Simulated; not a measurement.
# Y3Ga3Mg3, BLYP: a self-consistent calculation at fixed positions

Program: an electronic-structure code (development build), plane waves with its own PAW datasets. The cell is a slab in vacuum. It was generated, and needn't be a real material.

## Input

Lengths are in Å, energies in eV and positions fractional. Keys for the starting density, mixing and convergence are left out.

```yaml
crystal:
  lattice:
    - [7.184082, 0.0, 0.0]
    - [-0.008589, 4.43854, 0.0]
    - [0.0, 0.0, 16.431304]
  atoms:
    - { symbol: "Y", position: [0.56941, 0.467069, 0.108083] }
    - { symbol: "Y", position: [0.076659, 0.526525, 0.057489] }
    - { symbol: "Y", position: [0.922169, 0.505731, 0.283166] }
    - { symbol: Ga, position: [0.372857, 0.997486, 0.017294] }
    - { symbol: Ga, position: [0.894354, 0.02838, 0.157216] }
    - { symbol: Ga, position: [0.396565, 0.531638, 0.280391] }
    - { symbol: Mg, position: [0.266124, 0.993362, 0.345233] }
    - { symbol: Mg, position: [0.23534, 0.997757, 0.179035] }
    - { symbol: Mg, position: [0.631431, 0.018684, 0.269764] }
kpoints:
  mp_grid: { grid: [3, 4, 1], shift: [0.5, 0.5, 0.0] }
magnetization:
  spin_polarized: false
scf:
  occupations: { method: fermi_dirac }
  lower_state_search: "off"
hamiltonian:
  pseudopotentials: { kind: paw }
  xc: blyp
basis:
  ecutwfc: 420
```

## Result

- Free energy: -28742.4881 eV per cell, -3193.6098 eV per atom (its zero depends on the PAW datasets)
- Energy extrapolated to zero smearing: -28742.3634 eV per cell
- Valence electrons: 102
- k-points at the start of the run: 6
- Spin: not polarised

Electrons near each atom are the smooth valence density's integral over a sphere (radii in Å: Y 1.40, Ga 1.40, Mg 1.40). The spheres may overlap, only waves up to 11 Å⁻¹ are summed, and the values aren't ionic charges.

| Atom | Electrons |
|---|---|
| Y 1 | 8.81 |
| Y 2 | 8.83 |
| Y 3 | 8.82 |
| Ga 4 | 11.91 |
| Ga 5 | 12.19 |
| Ga 6 | 12.10 |
| Mg 7 | 8.98 |
| Mg 8 | 9.11 |
| Mg 9 | 9.07 |

Long-wave Fourier components of the smooth valence density, as its integral over the cell times exp(-iG·r), in electrons:

| h k l | d, Å | Re | Im |
|---|---|---|---|
| 0 0 1 | 16.431 | 30.9 | -72.3 |
| 0 0 2 | 8.216 | -22.3 | -17.7 |
| 1 0 0 | 7.184 | -6.96 | -16.1 |
| 1 0 1 | 6.582 | -6.03 | -1.75 |
| 1 0 -1 | 6.582 | 5.49 | -7.55 |
| 0 0 3 | 5.477 | 13.8 | 4.13 |
| 1 0 2 | 5.408 | 6.05 | -15.3 |
| 1 0 -2 | 5.408 | -6.67 | -0.12 |
| 0 1 0 | 4.439 | 13.8 | -0.17 |
| 1 0 3 | 4.356 | -18.5 | -22.1 |
| 1 0 -3 | 4.356 | -9.67 | -10.6 |
| 0 1 1 | 4.285 | 5.59 | -9.19 |
| 0 1 -1 | 4.285 | 6.21 | 6.35 |
| 0 0 4 | 4.108 | 8.51 | -20.8 |

This state isn't known to be the ground state.
